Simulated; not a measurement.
# EuPbSe4Li2, a composed functional: a self-consistent calculation at fixed positions

Program: an electronic-structure code (development build), plane waves with its own PAW datasets. The cell is disordered. It was generated, and needn't be a real material.

## Input

Lengths are in Å, energies in eV and positions fractional. Keys for the starting density, mixing and convergence are left out.

```yaml
crystal:
  lattice:
    - [5.87062, -0.380283, -0.656211]
    - [-0.526269, 6.988727, -0.339174]
    - [-0.900299, -0.562276, 5.238438]
  atoms:
    - { symbol: Eu, position: [0.073274, 0.45012, 0.061292] }
    - { symbol: Pb, position: [0.108132, 0.081937, 0.429462] }
    - { symbol: Se, position: [0.532095, 0.173066, 0.230585] }
    - { symbol: Se, position: [0.717025, 0.770759, 0.034826] }
    - { symbol: Se, position: [0.683462, 0.058635, 0.7332] }
    - { symbol: Se, position: [0.494749, 0.393632, 0.782943] }
    - { symbol: Li, position: [0.601701, 0.667785, 0.479433] }
    - { symbol: Li, position: [0.13752, 0.894108, 0.903117] }
kpoints:
  mp_grid: { grid: [3, 3, 4], shift: [0.0, 0.5, 0.0] }
magnetization:
  spin_polarized: false
scf:
  occupations: { method: fermi_dirac }
  lower_state_search: standard
hamiltonian:
  pseudopotentials: { kind: paw }
  xc: { exchange: r2scan, correlation: pbesol }
basis:
  ecutwfc: 500
```

## Result

- Free energy: -43069.4939 eV per cell, -5383.6867 eV per atom (its zero depends on the PAW datasets)
- Energy extrapolated to zero smearing: -43069.3848 eV per cell
- Valence electrons: 101
- k-points at the start of the run: 19
- Spin: not polarised

Electrons near each atom are the smooth valence density's integral over a sphere (radii in Å: Eu 1.40, Pb 1.40, Se 1.40, Li 1.40). The spheres may overlap, only waves up to 11 Å⁻¹ are summed, and the values aren't ionic charges.

| Atom | Electrons |
|---|---|
| Eu 1 | 14.64 |
| Pb 2 | 11.94 |
| Se 3 | 14.90 |
| Se 4 | 14.98 |
| Se 5 | 14.89 |
| Se 6 | 14.98 |
| Li 7 | 2.41 |
| Li 8 | 2.45 |

Long-wave Fourier components of the smooth valence density, as its integral over the cell times exp(-iG·r), in electrons:

| h k l | d, Å | Re | Im |
|---|---|---|---|
| 0 1 0 | 6.836 | 8.36 | -19.6 |
| 1 0 0 | 5.609 | -15.9 | 15.6 |
| 0 0 1 | 5.060 | 18.7 | 1.84 |
| 1 -1 0 | 4.775 | 9.11 | 1.44 |
| 0 1 -1 | 4.480 | -17.4 | 13.0 |
| 1 0 -1 | 4.464 | 9.56 | 21.1 |
| 1 1 0 | 4.000 | -13.6 | 22.4 |
| 1 1 -1 | 3.772 | -10.7 | -7.13 |
| 0 1 1 | 3.751 | -16.1 | 7.12 |
| 1 -1 -1 | 3.704 | 2.62 | 1.26 |
| 0 2 0 | 3.418 | 5.83 | -3.59 |
| 1 0 1 | 3.306 | -8.41 | -1.35 |
| 1 -1 1 | 3.280 | -9.57 | 11.0 |
| 1 -2 0 | 3.183 | 6.81 | -14.6 |

This state isn't known to be the ground state.
